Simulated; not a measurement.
# Ru4Th2, a composed functional: a self-consistent calculation at fixed positions

Program: an electronic-structure code (development build), plane waves with its own PAW datasets. The cell is strained, with displaced atoms. It was generated, and needn't be a real material.

## Input

Lengths are in Å, energies in eV and positions fractional. Keys for the starting density, mixing and convergence are left out.

```yaml
crystal:
  lattice:
    - [-0.021996, 3.857076, 3.886456]
    - [3.850327, 0.01975, 3.844711]
    - [3.851112, 3.816115, 0.018966]
  atoms:
    - { symbol: Ru, position: [0.618519, 0.623812, 0.630026] }
    - { symbol: Ru, position: [0.124154, 0.621216, 0.632186] }
    - { symbol: Ru, position: [0.629216, 0.617972, 0.135674] }
    - { symbol: Ru, position: [0.621373, 0.115157, 0.621726] }
    - { symbol: Th, position: [0.001464, 0.986414, 0.009709] }
    - { symbol: Th, position: [0.250477, 0.261855, 0.246775] }
kpoints:
  mp_grid: { grid: [4, 4, 4], shift: [0.0, 0.0, 0.5] }
magnetization:
  spin_polarized: false
scf:
  occupations: { method: cold, width: 0.2642 }
  lower_state_search: "off"
hamiltonian:
  pseudopotentials: { kind: paw }
  xc: { exchange: r2scan, correlation: pbe }
basis:
  ecutwfc: 500
```

## Result

- Free energy: -50046.6427 eV per cell, -8341.1071 eV per atom (its zero depends on the PAW datasets)
- Energy extrapolated to zero smearing: -50046.6466 eV per cell
- Valence electrons: 88
- k-points at the start of the run: 32
- Spin: not polarised

Electrons near each atom are the smooth valence density's integral over a sphere (radii in Å: Ru 1.40, Th 1.40). The spheres may overlap, only waves up to 11 Å⁻¹ are summed, and the values aren't ionic charges.

| Atom | Electrons |
|---|---|
| Ru 1 | 15.27 |
| Ru 2 | 15.26 |
| Ru 3 | 15.27 |
| Ru 4 | 15.26 |
| Th 5 | 8.68 |
| Th 6 | 8.68 |

Long-wave Fourier components of the smooth valence density, as its integral over the cell times exp(-iG·r), in electrons:

| h k l | d, Å | Re | Im |
|---|---|---|---|
| 1 0 0 | 4.484 | -11.2 | 10.6 |
| 1 1 1 | 4.450 | -10.3 | -11.0 |
| 0 0 1 | 4.420 | -10.9 | 10.4 |
| 0 1 0 | 4.419 | -11.6 | 11.4 |
| 0 1 1 | 3.862 | -1.23 | 0.42 |
| 1 1 0 | 3.856 | -0.56 | 0.88 |
| 1 0 1 | 3.826 | 2.16 | -0.56 |
| 2 1 1 | 2.738 | 5.92 | -0.13 |
| 1 0 -1 | 2.736 | 5.99 | -0.07 |
| 1 -1 0 | 2.725 | 5.88 | 0.11 |
| 1 2 1 | 2.721 | 5.98 | -1.77 |
| 1 1 2 | 2.711 | 5.82 | 1.48 |
| 0 1 -1 | 2.695 | 5.74 | -0.25 |
| 2 1 0 | 2.339 | 12.4 | 12.5 |

This state isn't known to be the ground state.
